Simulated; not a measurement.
# YB2Ru2Rh, PBEsol: a self-consistent calculation at fixed positions

Program: an electronic-structure code (development build), plane waves with its own PAW datasets. The cell is a crystal's, with a point defect. It was generated, and needn't be a real material.

## Input

Lengths are in Å, energies in eV and positions fractional. Keys for the starting density, mixing and convergence are left out.

```yaml
crystal:
  lattice:
    - [5.463895, 0.000468, 0.040282]
    - [-2.731542, 4.743448, 0.023638]
    - [0.022254, 0.027927, 3.032744]
  atoms:
    - { symbol: "Y", position: [0.979522, 0.988526, 0.933787] }
    - { symbol: B, position: [0.340837, 0.671665, 0.930855] }
    - { symbol: B, position: [0.644096, 0.344638, 0.982133] }
    - { symbol: Ru, position: [0.500715, 0.007562, 0.554081] }
    - { symbol: Rh, position: [0.554824, 0.557803, 0.489433] }
    - { symbol: Ru, position: [0.973416, 0.487861, 0.46391] }
kpoints:
  mp_grid: { grid: [4, 4, 6], shift: [0.5, 0.5, 0.0] }
magnetization:
  spin_polarized: false
scf:
  occupations: { method: fermi_dirac }
  lower_state_search: "off"
hamiltonian:
  pseudopotentials: { kind: paw }
  xc: pbesol
basis:
  ecutwfc: 420
```

## Result

- Free energy: -22074.3155 eV per cell, -3679.0526 eV per atom (its zero depends on the PAW datasets)
- Energy extrapolated to zero smearing: -22074.2542 eV per cell
- Valence electrons: 66
- k-points at the start of the run: 48
- Spin: not polarised

Electrons near each atom are the smooth valence density's integral over a sphere (radii in Å: Y 1.40, B 1.15, Ru 1.40, Rh 1.40). The spheres may overlap, only waves up to 11 Å⁻¹ are summed, and the values aren't ionic charges.

| Atom | Electrons |
|---|---|
| Y 1 | 9.07 |
| B 2 | 3.17 |
| B 3 | 3.25 |
| Ru 4 | 15.63 |
| Rh 5 | 16.89 |
| Ru 6 | 15.49 |

Long-wave Fourier components of the smooth valence density, as its integral over the cell times exp(-iG·r), in electrons:

| h k l | d, Å | Re | Im |
|---|---|---|---|
| 0 1 0 | 4.743 | -7.44 | 4.07 |
| 1 -1 0 | 4.734 | -5.74 | -1.20 |
| 1 0 0 | 4.734 | -8.05 | 7.85 |
| 0 0 1 | 3.032 | -21.9 | 3.35 |
| 1 -2 0 | 2.737 | -2.31 | -4.07 |
| 1 1 0 | 2.737 | -3.10 | -7.12 |
| 2 -1 0 | 2.732 | -2.33 | 2.43 |
| 1 0 1 | 2.579 | 11.9 | -6.63 |
| 0 1 1 | 2.576 | 11.6 | 4.60 |
| 1 -1 1 | 2.558 | 9.16 | 0.87 |
| 1 -1 -1 | 2.549 | 9.97 | 0.98 |
| 0 1 -1 | 2.534 | 11.8 | -8.57 |
| 1 0 -1 | 2.528 | 10.5 | -1.32 |
| 0 2 0 | 2.372 | 23.9 | -4.45 |

This state isn't known to be the ground state.
